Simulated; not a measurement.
# Co4Br8, PBE: a self-consistent calculation at fixed positions

Program: an electronic-structure code (development build), plane waves with its own PAW datasets. The cell is strained, with displaced atoms. It was generated, and needn't be a real material.

## Input

Lengths are in Å, energies in eV and positions fractional. Keys for the starting density, mixing and convergence are left out.

```yaml
crystal:
  lattice:
    - [5.621777, 3.228888, -0.003006]
    - [-3.759743, 6.478374, 0.016467]
    - [-0.009346, 0.010415, 6.192149]
  atoms:
    - { symbol: Co, position: [0.987821, 0.994289, 0.99333], spin: 3.0 }
    - { symbol: Co, position: [0.995806, 0.487551, 0.011861], spin: 3.0 }
    - { symbol: Co, position: [0.496356, 0.775349, 0.994719], spin: 3.0 }
    - { symbol: Co, position: [0.510249, 0.244472, 0.005656], spin: 3.0 }
    - { symbol: Br, position: [0.166724, 0.262419, 0.246365] }
    - { symbol: Br, position: [0.172131, 0.756122, 0.243567] }
    - { symbol: Br, position: [0.653479, 0.975275, 0.268177] }
    - { symbol: Br, position: [0.691809, 0.490802, 0.268465] }
    - { symbol: Br, position: [0.328124, 0.496727, 0.731921] }
    - { symbol: Br, position: [0.340334, 0.999169, 0.745263] }
    - { symbol: Br, position: [0.826877, 0.246621, 0.753604] }
    - { symbol: Br, position: [0.866129, 0.737641, 0.766034] }
kpoints:
  mp_grid: { grid: [3, 3, 3], shift: [0.5, 0.5, 0.5] }
magnetization:
  spin_polarized: true
scf:
  occupations: { method: fermi_dirac }
hamiltonian:
  pseudopotentials: { kind: paw }
  xc: pbe
basis:
  ecutwfc: 420
```

## Result

- Free energy: -42772.7446 eV per cell, -3564.3954 eV per atom (its zero depends on the PAW datasets)
- Energy extrapolated to zero smearing: -42772.5811 eV per cell
- Valence electrons: 124
- k-points at the start of the run: 14
- Spin: collinear
- Total spin moment of the cell: about 11.9 μB

Electrons near each atom are the smooth valence density's integral over a sphere (radii in Å: Co 1.39, Br 1.40). The spheres may overlap, only waves up to 11 Å⁻¹ are summed, and the values aren't ionic charges. The spin moments are the program's own, from other spheres that don't overlap.

| Atom | Electrons | Spin moment, μB |
|---|---|---|
| Co 1 | 15.98 | 2.45 |
| Co 2 | 16.08 | 2.47 |
| Co 3 | 15.99 | 2.44 |
| Co 4 | 15.91 | 2.47 |
| Br 5 | 6.07 | 0.16 |
| Br 6 | 6.07 | 0.19 |
| Br 7 | 6.06 | 0.18 |
| Br 8 | 6.04 | 0.18 |
| Br 9 | 6.01 | 0.19 |
| Br 10 | 6.07 | 0.18 |
| Br 11 | 6.09 | 0.17 |
| Br 12 | 6.09 | 0.17 |

Long-wave Fourier components of the smooth valence density, as the integral over the cell of the density times exp(-iG·r), in electrons:

| h k l | d, Å | Re | Im |
|---|---|---|---|
| 0 1 0 | 7.490 | 2.43 | -0.36 |
| 1 0 0 | 6.483 | 0.94 | 1.71 |
| 0 0 1 | 6.192 | 61.0 | -0.54 |
| 1 -1 0 | 4.913 | -6.19 | 0.20 |
| 1 1 0 | 4.891 | -2.86 | 0.39 |
| 0 1 1 | 4.783 | 2.81 | 1.39 |
| 0 1 -1 | 4.762 | 3.82 | -2.12 |
| 1 0 -1 | 4.480 | 0.81 | 2.03 |
| 1 0 1 | 4.476 | 1.80 | 1.79 |
| 1 -1 -1 | 3.855 | -3.77 | -0.77 |
| 1 1 1 | 3.842 | -2.50 | 3.01 |
| 1 -1 1 | 3.842 | -3.90 | 1.86 |
| 1 1 -1 | 3.834 | -0.85 | -2.50 |
| 0 2 0 | 3.745 | 0.38 | 8.50 |

This state isn't known to be the ground state.
